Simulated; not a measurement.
# In4Sr2As4, r2SCAN with spin-orbit coupling: a self-consistent calculation at fixed positions

Program: an electronic-structure code (development build), plane waves with its own PAW datasets. The cell is strained, with displaced atoms. It was generated, and needn't be a real material.

## Input

Lengths are in Å, energies in eV and positions fractional. Keys for the starting density, mixing and convergence are left out.

```yaml
crystal:
  lattice:
    - [2.150996, 3.678345, 0.017972]
    - [-2.152714, 3.679337, 0.006821]
    - [0.047827, 0.061398, 18.295661]
  atoms:
    - { symbol: In, position: [0.370027, 0.309482, 0.169918] }
    - { symbol: In, position: [0.699835, 0.57847, 0.678856] }
    - { symbol: In, position: [0.378033, 0.360953, 0.328862] }
    - { symbol: In, position: [0.644719, 0.718941, 0.835496] }
    - { symbol: Sr, position: [0.920083, 0.039191, 0.993849] }
    - { symbol: Sr, position: [0.01001, 0.056717, 0.489474] }
    - { symbol: As, position: [0.321959, 0.33037, 0.618683] }
    - { symbol: As, position: [0.673248, 0.706108, 0.094475] }
    - { symbol: As, position: [0.344844, 0.305731, 0.883486] }
    - { symbol: As, position: [0.736553, 0.623452, 0.383131] }
kpoints:
  mp_grid: { grid: [5, 5, 1], shift: [0.5, 0.5, 0.5] }
magnetization:
  noncollinear: true
  spin_orbit: true
scf:
  occupations: { method: fermi_dirac, width: 0.0233 }
hamiltonian:
  pseudopotentials: { kind: paw_fr }
  xc: r2scan
basis:
  ecutwfc: 500
```

## Result

- Free energy: -48962.7910 eV per cell, -4896.2791 eV per atom (its zero depends on the PAW datasets)
- Energy extrapolated to zero smearing: -48962.7910 eV per cell
- Valence electrons: 132
- k-points at the start of the run: 13
- Spin: spinor wavefunctions, with every site's spin moment under 0.01 μB

Electrons near each atom are the smooth valence density's integral over a sphere (radii in Å: In 1.40, Sr 1.40, As 1.40). The spheres may overlap, only waves up to 11 Å⁻¹ are summed, and the values aren't ionic charges.

| Atom | Electrons |
|---|---|
| In 1 | 11.35 |
| In 2 | 11.46 |
| In 3 | 11.50 |
| In 4 | 11.56 |
| Sr 5 | 8.08 |
| Sr 6 | 8.01 |
| As 7 | 14.15 |
| As 8 | 14.15 |
| As 9 | 14.31 |
| As 10 | 14.27 |

Long-wave Fourier components of the smooth valence density, as the integral over the cell of the density times exp(-iG·r), in electrons:

| h k l | d, Å | Re | Im |
|---|---|---|---|
| 0 0 1 | 18.295 | 2.55 | 1.57 |
| 0 0 2 | 9.148 | 0.75 | 3.78 |
| 0 0 3 | 6.098 | 5.44 | -3.63 |
| 0 0 4 | 4.574 | -48.2 | -1.45 |
| 0 1 0 | 3.716 | -28.5 | -7.32 |
| 1 0 0 | 3.714 | -27.8 | 7.03 |
| 1 1 0 | 3.679 | -30.1 | 2.50 |
| 0 0 5 | 3.659 | -4.81 | -8.11 |
| 1 0 1 | 3.645 | -4.94 | 2.76 |
| 0 1 -1 | 3.642 | 7.32 | 4.92 |
| 0 1 1 | 3.640 | 9.48 | 4.95 |
| 1 0 -1 | 3.634 | -8.85 | 3.77 |
| 1 1 1 | 3.611 | 0.12 | 1.73 |
| 1 1 -1 | 3.602 | -10.1 | 5.80 |

This state isn't known to be the ground state.
